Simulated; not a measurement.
# Li2PtW, r2SCAN: a self-consistent calculation at fixed positions

Program: an electronic-structure code (development build), plane waves with its own PAW datasets. The cell is a known structure type with other elements put in, then strained and with its atoms displaced. It was generated, and needn't be a real material.

## Input

Lengths are in Å, energies in eV and positions fractional. Keys for the starting density, mixing and convergence are left out.

```yaml
crystal:
  lattice:
    - [0.023198, 3.027508, 2.956963]
    - [2.987361, 0.10069, 2.879472]
    - [3.113751, 3.076407, -0.0257]
  atoms:
    - { symbol: Li, position: [0.253615, 0.240247, 0.251214] }
    - { symbol: Li, position: [0.50599, 0.503142, 0.492666] }
    - { symbol: Pt, position: [0.730526, 0.727339, 0.763279] }
    - { symbol: W, position: [0.991318, 0.997491, 0.002809] }
kpoints:
  mp_grid: { grid: [5, 5, 5], shift: [0.0, 0.0, 0.0] }
magnetization:
  spin_polarized: false
scf:
  occupations: { method: fermi_dirac }
  lower_state_search: "off"
hamiltonian:
  pseudopotentials: { kind: paw }
  xc: r2scan
basis:
  ecutwfc: 500
```

## Result

- Free energy: -23344.3002 eV per cell, -5836.0750 eV per atom (its zero depends on the PAW datasets)
- Energy extrapolated to zero smearing: -23344.2917 eV per cell
- Valence electrons: 38
- k-points at the start of the run: 63
- Spin: not polarised

Electrons near each atom are the smooth valence density's integral over a sphere (radii in Å: Li 1.40, Pt 1.40, W 1.40). The spheres may overlap, only waves up to 11 Å⁻¹ are summed, and the values aren't ionic charges.

| Atom | Electrons |
|---|---|
| Li 1 | 3.28 |
| Li 2 | 3.35 |
| Pt 3 | 17.33 |
| W 4 | 12.49 |

Long-wave Fourier components of the smooth valence density, as its integral over the cell times exp(-iG·r), in electrons:

| h k l | d, Å | Re | Im |
|---|---|---|---|
| 0 0 1 | 3.526 | 7.48 | 10.0 |
| 1 1 1 | 3.487 | 8.54 | -9.57 |
| 1 0 0 | 3.455 | 4.77 | 10.6 |
| 0 1 0 | 3.336 | 4.52 | 9.90 |
| 0 1 1 | 3.035 | -3.48 | -0.72 |
| 1 0 1 | 2.998 | -3.48 | -0.07 |
| 1 1 0 | 2.929 | -3.08 | -2.47 |
| 1 1 2 | 2.188 | 15.0 | 0.96 |
| 1 0 -1 | 2.146 | 14.4 | 1.62 |
| 2 1 1 | 2.115 | 13.9 | 2.47 |
| 1 -1 0 | 2.082 | 14.0 | -0.14 |
| 0 1 -1 | 2.076 | 13.7 | 1.66 |
| 1 2 1 | 2.071 | 13.5 | 2.51 |
| 0 1 2 | 1.863 | 1.76 | -4.18 |

This state isn't known to be the ground state.
